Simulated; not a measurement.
# C5N3FH4, PBEsol: a self-consistent calculation at fixed positions

Program: an electronic-structure code (development build), plane waves with its own PAW datasets. The system is an isolated atom, molecule or cluster in a periodic box.

## Input

Lengths are in Å, energies in eV and positions fractional. Keys for the starting density, mixing and convergence are left out.

```yaml
crystal:
  lattice:
    - [15.424423, 0.0, 0.0]
    - [0.0, 16.011482, 0.0]
    - [0.0, 0.0, 14.697899]
  atoms:
    - { symbol: C, position: [0.486744327, 0.496225427, 0.502651795] }
    - { symbol: "N", position: [0.423648882, 0.550986882, 0.474980164] }
    - { symbol: C, position: [0.43306535, 0.607763596, 0.411198144] }
    - { symbol: "N", position: [0.514826721, 0.620933047, 0.37261787] }
    - { symbol: C, position: [0.57970396, 0.570908009, 0.403847126] }
    - { symbol: "N", position: [0.566404469, 0.511225595, 0.466246015] }
    - { symbol: C, position: [0.474856313, 0.430730409, 0.57017172] }
    - { symbol: C, position: [0.402807786, 0.391717996, 0.565624072] }
    - { symbol: F, position: [0.366052553, 0.657951733, 0.37950077] }
    - { symbol: H, position: [0.644933251, 0.583333907, 0.382050354] }
    - { symbol: H, position: [0.516753267, 0.424666403, 0.62738213] }
    - { symbol: H, position: [0.38708436, 0.342048267, 0.622891496] }
    - { symbol: H, position: [0.355066749, 0.393099439, 0.517758797] }
kpoints:
  mp_grid: { grid: [1, 1, 1], shift: [0.0, 0.0, 0.0] }
magnetization:
  spin_polarized: false
scf:
  occupations: { method: fermi_dirac }
  lower_state_search: "off"
hamiltonian:
  pseudopotentials: { kind: paw }
  xc: pbesol
basis:
  ecutwfc: 420
```

## Result

- Free energy: -3228.8135 eV per cell, -248.3703 eV per atom (its zero depends on the PAW datasets)
- Energy extrapolated to zero smearing: -3228.8135 eV per cell
- Valence electrons: 46
- k-points at the start of the run: 1
- Spin: not polarised

Electrons near each atom are the smooth valence density's integral over a sphere (radii in Å: C 1.06, N 1.02, F 0.96, H 0.66). The spheres may overlap, only waves up to 11 Å⁻¹ are summed, and the values aren't ionic charges.

| Atom | Electrons |
|---|---|
| C 1 | 4.91 |
| N 2 | 5.47 |
| C 3 | 5.06 |
| N 4 | 5.33 |
| C 5 | 4.90 |
| N 6 | 5.44 |
| C 7 | 4.85 |
| C 8 | 4.66 |
| F 9 | 6.76 |
| H 10 | 0.88 |
| H 11 | 0.88 |
| H 12 | 0.76 |
| H 13 | 0.95 |

Long-wave Fourier components of the smooth valence density, as its integral over the cell times exp(-iG·r), in electrons:

| h k l | d, Å | Re | Im |
|---|---|---|---|
| 0 1 0 | 16.012 | -37.0 | 9.75 |
| 1 0 0 | 15.424 | -39.2 | -8.44 |
| 0 0 1 | 14.698 | -38.7 | -10.3 |
| 1 1 0 | 11.108 | 34.0 | -2.76 |
| 1 -1 0 | 11.108 | 30.2 | 12.7 |
| 0 1 1 | 10.828 | 43.5 | 0.26 |
| 0 1 -1 | 10.828 | 20.0 | -13.9 |
| 1 0 1 | 10.641 | 32.3 | 15.2 |
| 1 0 -1 | 10.641 | 34.0 | -1.30 |
| 1 1 1 | 8.862 | -38.6 | -8.18 |
| 1 1 -1 | 8.862 | -18.9 | 10.6 |
| 1 -1 1 | 8.862 | -17.2 | -11.8 |
| 1 -1 -1 | 8.862 | -35.8 | -7.55 |
| 0 2 0 | 8.006 | 16.7 | -12.5 |

This state isn't known to be the ground state.
